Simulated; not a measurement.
# Pt3BPr, PBE: a self-consistent calculation at fixed positions

Program: an electronic-structure code (development build), plane waves with its own PAW datasets. The cell is strained, with displaced atoms. It was generated, and needn't be a real material.

## Input

Lengths are in Å, energies in eV and positions fractional. Keys for the starting density, mixing and convergence are left out.

```yaml
crystal:
  lattice:
    - [4.063176, 0.017156, -0.026059]
    - [0.017156, 4.134419, -0.031759]
    - [-0.033013, -0.040233, 5.098109]
  atoms:
    - { symbol: Pt, position: [0.055645, 0.503961, 0.494119] }
    - { symbol: Pt, position: [0.503892, 0.014616, 0.480878] }
    - { symbol: B, position: [0.506909, 0.475802, 0.672329] }
    - { symbol: Pr, position: [0.987893, 0.991878, 0.996583] }
    - { symbol: Pt, position: [0.542489, 0.490863, 0.062982] }
kpoints:
  mp_grid: { grid: [5, 4, 4], shift: [0.5, 0.0, 0.5] }
magnetization:
  spin_polarized: true
scf:
  occupations: { method: fermi_dirac }
hamiltonian:
  pseudopotentials: { kind: paw }
  xc: pbe
basis:
  ecutwfc: 420
```

## Result

- Free energy: -44663.3822 eV per cell, -8932.6764 eV per atom (its zero depends on the PAW datasets)
- Energy extrapolated to zero smearing: -44663.2859 eV per cell
- Valence electrons: 70
- k-points at the start of the run: 40
- Spin: collinear
- Total spin moment of the cell: about 2.0 μB

Electrons near each atom are the smooth valence density's integral over a sphere (radii in Å: Pt 1.40, B 1.15, Pr 1.40). The spheres may overlap, only waves up to 11 Å⁻¹ are summed, and the values aren't ionic charges. The spin moments are the program's own, from other spheres that don't overlap.

| Atom | Electrons | Spin moment, μB |
|---|---|---|
| Pt 1 | 17.08 | -0.02 |
| Pt 2 | 17.04 | -0.01 |
| B 3 | 3.19 | 0.00 |
| Pr 4 | 10.50 | 1.95 |
| Pt 5 | 17.23 | -0.03 |

Long-wave Fourier components of the smooth valence density, as its integral over the cell times exp(-iG·r), in electrons:

| h k l | d, Å | Re | Im |
|---|---|---|---|
| 0 0 1 | 5.097 | -7.66 | -5.87 |
| 0 1 0 | 4.134 | -7.56 | -1.59 |
| 1 0 0 | 4.063 | -7.86 | -0.03 |
| 0 1 -1 | 3.235 | -3.60 | -1.64 |
| 1 0 -1 | 3.197 | -3.88 | 2.96 |
| 0 1 1 | 3.187 | -3.96 | 2.80 |
| 1 0 1 | 3.158 | -1.94 | 10.8 |
| 1 1 0 | 2.910 | -3.36 | 3.77 |
| 1 -1 0 | 2.886 | -3.90 | -0.81 |
| 1 1 -1 | 2.549 | 30.1 | -4.66 |
| 0 0 2 | 2.549 | 28.1 | -4.26 |
| 1 -1 1 | 2.513 | 28.0 | -5.66 |
| 1 -1 -1 | 2.509 | 29.7 | -3.78 |
| 1 1 1 | 2.505 | 28.2 | -6.63 |

This state isn't known to be the ground state. An open f shell has many self-consistent states, and a run often ends in a higher one.
